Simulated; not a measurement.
# O7In2Ge2, r2SCAN: a self-consistent calculation at fixed positions

Program: an electronic-structure code (development build), plane waves with its own PAW datasets. The cell is strained, with displaced atoms. It was generated, and needn't be a real material.

## Input

Lengths are in Å, energies in eV and positions fractional. Keys for the starting density, mixing and convergence are left out.

```yaml
crystal:
  lattice:
    - [-3.257142, -0.082178, 4.515755]
    - [0.959355, -4.900751, 0.052912]
    - [3.125332, -0.041909, 4.416142]
  atoms:
    - { symbol: O, position: [0.001567, 0.994384, 0.007437] }
    - { symbol: O, position: [0.59144, 0.784189, 0.401122] }
    - { symbol: O, position: [0.418085, 0.20571, 0.590823] }
    - { symbol: O, position: [0.920435, 0.28167, 0.400516] }
    - { symbol: O, position: [0.403891, 0.704613, 0.932078] }
    - { symbol: O, position: [0.056872, 0.723232, 0.612647] }
    - { symbol: O, position: [0.598821, 0.323423, 0.069197] }
    - { symbol: In, position: [0.308171, 0.526386, 0.2952] }
    - { symbol: In, position: [0.695628, 0.496527, 0.686433] }
    - { symbol: Ge, position: [0.760812, 0.100607, 0.244251] }
    - { symbol: Ge, position: [0.229096, 0.903587, 0.785193] }
kpoints:
  mp_grid: { grid: [4, 4, 4], shift: [0.5, 0.0, 0.0] }
magnetization:
  spin_polarized: false
scf:
  occupations: { method: fermi_dirac, width: 0.0368 }
  lower_state_search: "off"
hamiltonian:
  pseudopotentials: { kind: paw }
  xc: r2scan
basis:
  ecutwfc: 500
```

## Result

- Free energy: -23810.2222 eV per cell, -2164.5657 eV per atom (its zero depends on the PAW datasets)
- Energy extrapolated to zero smearing: -23810.2222 eV per cell
- Valence electrons: 96
- k-points at the start of the run: 32
- Spin: not polarised

Electrons near each atom are the smooth valence density's integral over a sphere (radii in Å: O 0.95, In 1.40, Ge 1.40). The spheres may overlap, only waves up to 11 Å⁻¹ are summed, and the values aren't ionic charges.

| Atom | Electrons |
|---|---|
| O 1 | 6.08 |
| O 2 | 5.84 |
| O 3 | 5.79 |
| O 4 | 5.85 |
| O 5 | 5.90 |
| O 6 | 5.77 |
| O 7 | 5.81 |
| In 8 | 11.66 |
| In 9 | 11.67 |
| Ge 10 | 15.18 |
| Ge 11 | 15.52 |

Long-wave Fourier components of the smooth valence density, as its integral over the cell times exp(-iG·r), in electrons:

| h k l | d, Å | Re | Im |
|---|---|---|---|
| 1 0 0 | 5.217 | -7.75 | 1.20 |
| 0 0 1 | 5.047 | -6.12 | -0.82 |
| 0 1 0 | 4.905 | 1.05 | 1.85 |
| 1 0 1 | 4.463 | 13.4 | -2.45 |
| 0 1 1 | 3.851 | -5.88 | 2.05 |
| 1 -1 0 | 3.851 | -6.05 | -1.36 |
| 1 1 0 | 3.349 | 28.5 | -0.91 |
| 1 1 1 | 3.347 | 36.5 | -2.64 |
| 0 1 -1 | 3.258 | 22.6 | 1.04 |
| 1 -1 1 | 3.257 | 39.5 | 0.19 |
| 1 0 -1 | 3.134 | -12.9 | -4.43 |
| 1 -1 -1 | 2.898 | -32.7 | -1.72 |
| 2 0 1 | 2.725 | 8.92 | 0.34 |
| 1 0 2 | 2.652 | 9.47 | 0.23 |

This state isn't known to be the ground state.
